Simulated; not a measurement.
# PdTi2, BLYP: a self-consistent calculation at fixed positions

Program: an electronic-structure code (development build), plane waves with its own PAW datasets. The cell is disordered. It was generated, and needn't be a real material.

## Input

Lengths are in Å, energies in eV and positions fractional. Keys for the starting density, mixing and convergence are left out.

```yaml
crystal:
  lattice:
    - [3.785687, -1.0e-05, -0.928444]
    - [-0.677253, 3.497429, -0.422554]
    - [0.395283, -0.014008, 3.616722]
  atoms:
    - { symbol: Pd, position: [0.020238, 0.993813, 0.740662] }
    - { symbol: Ti, position: [0.606423, 0.045942, 0.175695] }
    - { symbol: Ti, position: [0.407424, 0.544598, 0.59237] }
kpoints:
  mp_grid: { grid: [5, 5, 5], shift: [0.5, 0.5, 0.5] }
magnetization:
  spin_polarized: false
scf:
  occupations: { method: gaussian, width: 0.1869 }
  lower_state_search: "off"
hamiltonian:
  pseudopotentials: { kind: paw }
  xc: blyp
basis:
  ecutwfc: 420
```

## Result

- Free energy: -11998.4819 eV per cell, -3999.4940 eV per atom (its zero depends on the PAW datasets)
- Energy extrapolated to zero smearing: -11998.4451 eV per cell
- Valence electrons: 42
- k-points at the start of the run: 63
- Spin: not polarised

Electrons near each atom are the smooth valence density's integral over a sphere (radii in Å: Pd 1.40, Ti 1.40). The spheres may overlap, only waves up to 11 Å⁻¹ are summed, and the values aren't ionic charges.

| Atom | Electrons |
|---|---|
| Pd 1 | 17.72 |
| Ti 2 | 11.31 |
| Ti 3 | 11.30 |

Long-wave Fourier components of the smooth valence density, as its integral over the cell times exp(-iG·r), in electrons:

| h k l | d, Å | Re | Im |
|---|---|---|---|
| 1 0 0 | 3.803 | -0.54 | -1.11 |
| 0 0 1 | 3.557 | -3.94 | 10.3 |
| 0 1 0 | 3.495 | 12.9 | 0.48 |
| 1 -1 0 | 2.836 | 9.04 | 6.08 |
| 1 0 -1 | 2.828 | -5.63 | -7.45 |
| 0 1 -1 | 2.729 | 10.8 | -3.80 |
| 1 0 1 | 2.416 | 7.93 | 15.3 |
| 1 1 0 | 2.373 | 11.4 | 5.82 |
| 0 1 1 | 2.310 | 3.81 | -1.00 |
| 1 -1 1 | 2.236 | -4.99 | 12.5 |
| 1 -1 -1 | 2.199 | -6.58 | -17.1 |
| 1 1 -1 | 2.198 | -10.1 | -13.3 |
| 2 0 0 | 1.901 | 9.48 | -1.96 |
| 2 -1 0 | 1.810 | 7.51 | -9.80 |

This state isn't known to be the ground state.
